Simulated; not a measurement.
# LaBi, PBE: a self-consistent calculation at fixed positions

Program: an electronic-structure code (development build), plane waves with its own PAW datasets. The system is an isolated atom, molecule or cluster in a periodic box.

## Input

Lengths are in Å, energies in eV and positions fractional. Keys for the starting density, mixing and convergence are left out.

```yaml
crystal:
  lattice:
    - [15.654447, 0.0, 0.0]
    - [0.0, 15.654447, 0.0]
    - [0.0, 0.0, 15.654447]
  atoms:
    - { symbol: La, position: [0.5, 0.5, 0.349375156], spin: 1.0 }
    - { symbol: Bi, position: [0.5, 0.5, 0.650624844], spin: 1.0 }
kpoints:
  mp_grid: { grid: [1, 1, 1], shift: [0.0, 0.0, 0.0] }
magnetization:
  spin_polarized: true
scf:
  occupations: { method: fermi_dirac }
hamiltonian:
  pseudopotentials: { kind: paw }
  xc: pbe
basis:
  ecutwfc: 420
```

## Result

- Free energy: -18640.5705 eV per cell, -9320.2853 eV per atom (its zero depends on the PAW datasets)
- Energy extrapolated to zero smearing: -18640.4663 eV per cell
- Valence electrons: 26
- k-points at the start of the run: 1
- Spin: collinear
- Total spin moment of the cell: about 3.9 μB

Electrons near each atom are the smooth valence density's integral over a sphere (radii in Å: La 1.40, Bi 1.40). The spheres may overlap, only waves up to 11 Å⁻¹ are summed, and the values aren't ionic charges. The spin moments are the program's own, from other spheres that don't overlap.

| Atom | Electrons | Spin moment, μB |
|---|---|---|
| La 1 | 8.12 | 1.02 |
| Bi 2 | 12.68 | 2.02 |

Long-wave Fourier components of the smooth valence density, as its integral over the cell times exp(-iG·r), in electrons:

| h k l | d, Å | Re | Im |
|---|---|---|---|
| 0 0 1 | 15.654 | -14.7 | 3.65 |
| 0 1 0 | 15.654 | -25.0 | 0.00 |
| 1 0 0 | 15.654 | -25.0 | 0.00 |
| 0 1 1 | 11.069 | 14.2 | -3.68 |
| 0 1 -1 | 11.069 | 14.2 | 3.68 |
| 1 0 1 | 11.069 | 14.2 | -3.68 |
| 1 0 -1 | 11.069 | 14.2 | 3.68 |
| 1 1 0 | 11.069 | 24.1 | 0.00 |
| 1 -1 0 | 11.069 | 24.1 | 0.00 |
| 1 1 1 | 9.038 | -13.7 | 3.71 |
| 1 1 -1 | 9.038 | -13.7 | -3.71 |
| 1 -1 1 | 9.038 | -13.7 | 3.71 |
| 1 -1 -1 | 9.038 | -13.7 | -3.71 |
| 0 0 2 | 7.827 | -6.99 | -4.26 |

This state isn't known to be the ground state.
